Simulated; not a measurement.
# Ce2TeB2, a composed functional: a self-consistent calculation at fixed positions

Program: an electronic-structure code (development build), plane waves with its own PAW datasets. The cell is a known structure type with other elements put in, at an estimated volume. It was generated, and needn't be a real material.

## Input

Lengths are in Å, energies in eV and positions fractional. Keys for the starting density, mixing and convergence are left out.

```yaml
crystal:
  lattice:
    - [-3.162582, 3.162582, 3.163282]
    - [3.162582, -3.162582, 3.163282]
    - [3.162582, 3.162582, -3.163282]
  atoms:
    - { symbol: Ce, position: [0.75, 0.25, 0.5] }
    - { symbol: Ce, position: [0.25, 0.75, 0.5] }
    - { symbol: Te, position: [0.5, 0.5, 0.0] }
    - { symbol: B, position: [0.89724, 0.89724, 0.0] }
    - { symbol: B, position: [0.10276, 0.10276, 0.0] }
kpoints:
  mp_grid: { grid: [4, 4, 4], shift: [0.0, 0.0, 0.0] }
magnetization:
  spin_polarized: false
scf:
  occupations: { method: cold, width: 0.0781 }
hamiltonian:
  pseudopotentials: { kind: paw }
  xc: { exchange: r2scan, correlation: pbe }
basis:
  ecutwfc: 500
```

## Result

- Free energy: -20482.5588 eV per cell, -4096.5118 eV per atom (its zero depends on the PAW datasets)
- Energy extrapolated to zero smearing: -20482.5465 eV per cell
- Valence electrons: 46
- k-points at the start of the run: 36 (the crystal's symmetry wasn't imposed)
- Spin: not polarised

Electrons near each atom are the smooth valence density's integral over a sphere (radii in Å: Ce 1.40, Te 1.40, B 1.15). The spheres may overlap, only waves up to 11 Å⁻¹ are summed, and the values aren't ionic charges.

| Atom | Electrons |
|---|---|
| Ce 1 | 9.34 |
| Ce 2 | 9.34 |
| Te 3 | 14.10 |
| B 4 | 3.17 |
| B 5 | 3.16 |

Long-wave Fourier components of the smooth valence density, as its integral over the cell times exp(-iG·r), in electrons:

| h k l | d, Å | Re | Im |
|---|---|---|---|
| 0 1 0 | 4.473 | -8.67 | 0.00 |
| 0 1 -1 | 4.473 | -8.67 | 0.00 |
| 1 0 0 | 4.473 | -8.67 | 0.00 |
| 1 0 -1 | 4.473 | -8.67 | 0.00 |
| 0 0 1 | 4.473 | 1.68 | 0.00 |
| 1 -1 0 | 4.473 | 1.68 | 0.00 |
| 1 1 -1 | 3.163 | 1.53 | 0.00 |
| 1 -1 1 | 3.163 | 23.0 | 0.00 |
| 1 -1 -1 | 3.163 | 23.0 | 0.00 |
| 0 2 -1 | 2.583 | 15.4 | 0.00 |
| 1 1 0 | 2.583 | 15.4 | 0.00 |
| 1 1 -2 | 2.583 | 15.4 | 0.00 |
| 2 0 -1 | 2.583 | 15.4 | 0.00 |
| 0 1 1 | 2.582 | -6.31 | 0.00 |

This state isn't known to be the ground state.
